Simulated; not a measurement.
# Mn4Ge4Sc4, r2SCAN +U: a self-consistent calculation at fixed positions

Program: an electronic-structure code (development build), plane waves with its own PAW datasets. The cell is a known structure type with other elements put in, then strained and with its atoms displaced. It was generated, and needn't be a real material.

## Input

Lengths are in Å, energies in eV and positions fractional. Keys for the starting density, mixing and convergence are left out.

```yaml
crystal:
  lattice:
    - [6.89053, -0.002597, 0.003033]
    - [-0.001514, 4.091637, -0.004008]
    - [0.003518, -0.007973, 8.014029]
  atoms:
    - { symbol: Mn, position: [0.093877, 0.250199, 0.014318] }
    - { symbol: Mn, position: [0.384532, 0.765584, 0.527167] }
    - { symbol: Mn, position: [0.679319, 0.219944, 0.447103] }
    - { symbol: Mn, position: [0.829373, 0.735561, 0.920305] }
    - { symbol: Ge, position: [0.279432, 0.213356, 0.377138] }
    - { symbol: Ge, position: [0.245551, 0.769536, 0.84519] }
    - { symbol: Ge, position: [0.763258, 0.249999, 0.141454] }
    - { symbol: Ge, position: [0.765508, 0.804267, 0.647314] }
    - { symbol: Sc, position: [0.994169, 0.234382, 0.693337] }
    - { symbol: Sc, position: [0.494665, 0.807112, 0.159101] }
    - { symbol: Sc, position: [0.532649, 0.209551, 0.80565] }
    - { symbol: Sc, position: [0.022391, 0.80141, 0.288459] }
kpoints:
  mp_grid: { grid: [3, 5, 3], shift: [0.0, 0.0, 0.0] }
magnetization:
  spin_polarized: false
scf:
  occupations: { method: fermi_dirac }
  lower_state_search: "off"
hamiltonian:
  pseudopotentials: { kind: paw }
  xc: r2scan
  hubbard:
    projectors: all-electron-ortho-atomic
    sites: [{ species: Mn, l: d, u_eff: 6.17 }]
basis:
  ecutwfc: 500
```

## Result

- Free energy: -41372.1168 eV per cell, -3447.6764 eV per atom (its zero depends on the PAW datasets)
- Energy extrapolated to zero smearing: -41372.0452 eV per cell
- Valence electrons: 160
- k-points at the start of the run: 23
- Spin: not polarised

Electrons near each atom are the smooth valence density's integral over a sphere (radii in Å: Mn 1.40, Ge 1.40, Sc 1.40). The spheres may overlap, only waves up to 11 Å⁻¹ are summed, and the values aren't ionic charges.

| Atom | Electrons |
|---|---|
| Mn 1 | 14.34 |
| Mn 2 | 14.33 |
| Mn 3 | 14.34 |
| Mn 4 | 14.47 |
| Ge 5 | 13.19 |
| Ge 6 | 13.07 |
| Ge 7 | 13.24 |
| Ge 8 | 13.49 |
| Sc 9 | 9.63 |
| Sc 10 | 9.45 |
| Sc 11 | 9.49 |
| Sc 12 | 9.45 |

Eigenvalues of the Hubbard occupation matrices (for one spin):

- Mn 1 3d: 0.04 0.07 0.91 0.92 0.94
- Mn 2 3d: 0.04 0.06 0.92 0.92 0.94
- Mn 3 3d: 0.03 0.06 0.92 0.93 0.95
- Mn 4 3d: 0.05 0.07 0.91 0.93 0.94

Long-wave Fourier components of the smooth valence density, as its integral over the cell times exp(-iG·r), in electrons:

| h k l | d, Å | Re | Im |
|---|---|---|---|
| 0 0 1 | 8.014 | 0.49 | 5.98 |
| 1 0 0 | 6.891 | 2.26 | 8.56 |
| 1 0 1 | 5.227 | 17.3 | 6.28 |
| 1 0 -1 | 5.223 | 23.1 | -0.33 |
| 0 1 0 | 4.092 | 18.2 | -1.03 |
| 0 0 2 | 4.007 | 8.03 | 7.73 |
| 0 1 -1 | 3.647 | 12.9 | 1.48 |
| 0 1 1 | 3.641 | -25.1 | 0.04 |
| 1 -1 0 | 3.519 | -8.83 | 5.90 |
| 1 1 0 | 3.517 | 1.51 | -5.61 |
| 1 0 2 | 3.465 | 18.3 | -1.94 |
| 1 0 -2 | 3.463 | -25.5 | -1.45 |
| 2 0 0 | 3.445 | -21.4 | 4.71 |
| 1 -1 1 | 3.225 | 1.24 | 6.12 |

This state isn't known to be the ground state.
